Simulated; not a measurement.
# C6NSH8F3, r2SCAN: a self-consistent calculation at fixed positions

Program: an electronic-structure code (development build), plane waves with its own PAW datasets. The system is an isolated atom, molecule or cluster in a periodic box.

## Input

Lengths are in Å, energies in eV and positions fractional. Keys for the starting density, mixing and convergence are left out.

```yaml
crystal:
  lattice:
    - [14.662628, 0.0, 0.0]
    - [0.0, 16.435389, 0.0]
    - [0.0, 0.0, 15.082498]
  atoms:
    - { symbol: C, position: [0.390551779, 0.622530219, 0.397730723] }
    - { symbol: C, position: [0.40651151, 0.564681844, 0.456731969] }
    - { symbol: C, position: [0.453107875, 0.584409093, 0.538193912] }
    - { symbol: C, position: [0.538099643, 0.528411655, 0.554477748] }
    - { symbol: "N", position: [0.511798919, 0.443828406, 0.546762449] }
    - { symbol: C, position: [0.48813623, 0.420250925, 0.455904713] }
    - { symbol: C, position: [0.593543298, 0.394771296, 0.576254574] }
    - { symbol: S, position: [0.386206081, 0.459162909, 0.421627261] }
    - { symbol: H, position: [0.396856699, 0.687214828, 0.418562288] }
    - { symbol: H, position: [0.350601968, 0.60816493, 0.340841832] }
    - { symbol: H, position: [0.406231386, 0.568473601, 0.596340621] }
    - { symbol: F, position: [0.479922108, 0.657583628, 0.54882313] }
    - { symbol: H, position: [0.588424648, 0.537780202, 0.49786346] }
    - { symbol: H, position: [0.572376654, 0.541745167, 0.614372621] }
    - { symbol: H, position: [0.546421832, 0.441051498, 0.421205404] }
    - { symbol: H, position: [0.489484687, 0.35435825, 0.451168862] }
    - { symbol: F, position: [0.566070949, 0.312785172, 0.578064793] }
    - { symbol: H, position: [0.649398032, 0.40373713, 0.54182589] }
    - { symbol: F, position: [0.610658764, 0.412151769, 0.659158168] }
kpoints:
  mp_grid: { grid: [1, 1, 1], shift: [0.0, 0.0, 0.0] }
magnetization:
  spin_polarized: false
scf:
  occupations: { method: fermi_dirac, width: 0.0174 }
  lower_state_search: "off"
hamiltonian:
  pseudopotentials: { kind: paw }
  xc: r2scan
basis:
  ecutwfc: 500
```

## Result

- Free energy: -5354.0946 eV per cell, -281.7945 eV per atom (its zero depends on the PAW datasets)
- Energy extrapolated to zero smearing: -5354.0946 eV per cell
- Valence electrons: 64
- k-points at the start of the run: 1
- Spin: not polarised

Electrons near each atom are the smooth valence density's integral over a sphere (radii in Å: C 1.06, N 1.02, S 1.32, H 0.66, F 0.96). The spheres may overlap, only waves up to 11 Å⁻¹ are summed, and the values aren't ionic charges.

| Atom | Electrons |
|---|---|
| C 1 | 4.62 |
| C 2 | 4.65 |
| C 3 | 5.35 |
| C 4 | 4.74 |
| N 5 | 5.51 |
| C 6 | 4.79 |
| C 7 | 5.41 |
| S 8 | 5.80 |
| H 9 | 0.84 |
| H 10 | 0.90 |
| H 11 | 0.84 |
| F 12 | 6.97 |
| H 13 | 0.84 |
| H 14 | 0.93 |
| H 15 | 0.94 |
| H 16 | 0.88 |
| F 17 | 6.82 |
| H 18 | 1.05 |
| F 19 | 6.93 |

Long-wave Fourier components of the smooth valence density, as its integral over the cell times exp(-iG·r), in electrons:

| h k l | d, Å | Re | Im |
|---|---|---|---|
| 0 1 0 | 16.435 | -49.1 | -4.07 |
| 0 0 1 | 15.082 | -54.4 | 8.90 |
| 1 0 0 | 14.663 | -55.1 | -0.13 |
| 0 1 1 | 11.113 | 48.0 | -3.49 |
| 0 1 -1 | 11.113 | 35.2 | 8.20 |
| 1 1 0 | 10.941 | 52.2 | 4.12 |
| 1 -1 0 | 10.941 | 31.7 | -2.26 |
| 1 0 1 | 10.513 | 36.8 | -7.13 |
| 1 0 -1 | 10.513 | 58.1 | 9.62 |
| 1 1 1 | 8.856 | -40.5 | 4.71 |
| 1 1 -1 | 8.856 | -47.7 | -11.8 |
| 1 -1 1 | 8.856 | -15.1 | 2.71 |
| 1 -1 -1 | 8.856 | -40.9 | -2.73 |
| 0 2 0 | 8.218 | 17.1 | 5.34 |

This state isn't known to be the ground state.
